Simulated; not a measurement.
# CeSi2Os2, a composed functional: a self-consistent calculation at fixed positions

Program: an electronic-structure code (development build), plane waves with its own PAW datasets. The cell is a known structure type with other elements put in, then strained and with its atoms displaced. It was generated, and needn't be a real material.

## Input

Lengths are in Å, energies in eV and positions fractional. Keys for the starting density, mixing and convergence are left out.

```yaml
crystal:
  lattice:
    - [-0.004328, 4.222603, -0.010054]
    - [4.230892, -0.004328, -0.002711]
    - [2.116444, 2.120865, -4.94142]
  atoms:
    - { symbol: Ce, position: [0.991144, 0.023375, 0.983593] }
    - { symbol: Si, position: [0.431837, 0.353741, 0.252553] }
    - { symbol: Si, position: [0.671543, 0.660996, 0.717393] }
    - { symbol: Os, position: [0.768401, 0.25623, 0.4733] }
    - { symbol: Os, position: [0.211781, 0.716099, 0.537122] }
kpoints:
  mp_grid: { grid: [5, 5, 4], shift: [0.5, 0.5, 0.5] }
magnetization:
  spin_polarized: false
scf:
  occupations: { method: cold, width: 0.0255 }
  lower_state_search: "off"
hamiltonian:
  pseudopotentials: { kind: paw }
  xc: { exchange: pbe, correlation: none }
basis:
  ecutwfc: 420
```

## Result

- Free energy: -30245.9263 eV per cell, -6049.1853 eV per atom (its zero depends on the PAW datasets)
- Energy extrapolated to zero smearing: -30245.9262 eV per cell
- Valence electrons: 52
- k-points at the start of the run: 50
- Spin: not polarised

Electrons near each atom are the smooth valence density's integral over a sphere (radii in Å: Ce 1.40, Si 1.40, Os 1.40). The spheres may overlap, only waves up to 11 Å⁻¹ are summed, and the values aren't ionic charges.

| Atom | Electrons |
|---|---|
| Ce 1 | 9.35 |
| Si 2 | 4.02 |
| Si 3 | 4.41 |
| Os 4 | 15.16 |
| Os 5 | 15.19 |

Long-wave Fourier components of the smooth valence density, as its integral over the cell times exp(-iG·r), in electrons:

| h k l | d, Å | Re | Im |
|---|---|---|---|
| 0 0 1 | 4.935 | -17.7 | 1.64 |
| 0 1 1 | 3.890 | 1.90 | -0.54 |
| 1 0 1 | 3.889 | 4.79 | 1.60 |
| 0 1 0 | 3.887 | 1.42 | -1.12 |
| 1 0 0 | 3.876 | 7.93 | 1.54 |
| 1 -1 0 | 2.992 | -11.7 | 0.71 |
| 1 1 1 | 2.986 | -11.4 | -2.77 |
| 1 0 2 | 2.601 | 1.03 | 0.70 |
| 0 1 2 | 2.599 | 8.62 | 0.44 |
| 0 1 -1 | 2.596 | 9.42 | -0.42 |
| 1 0 -1 | 2.589 | -1.38 | -1.18 |
| 1 -1 1 | 2.561 | 17.6 | 0.27 |
| 1 1 2 | 2.559 | 18.1 | 1.73 |
| 1 -1 -1 | 2.556 | 17.9 | 0.46 |

This state isn't known to be the ground state.
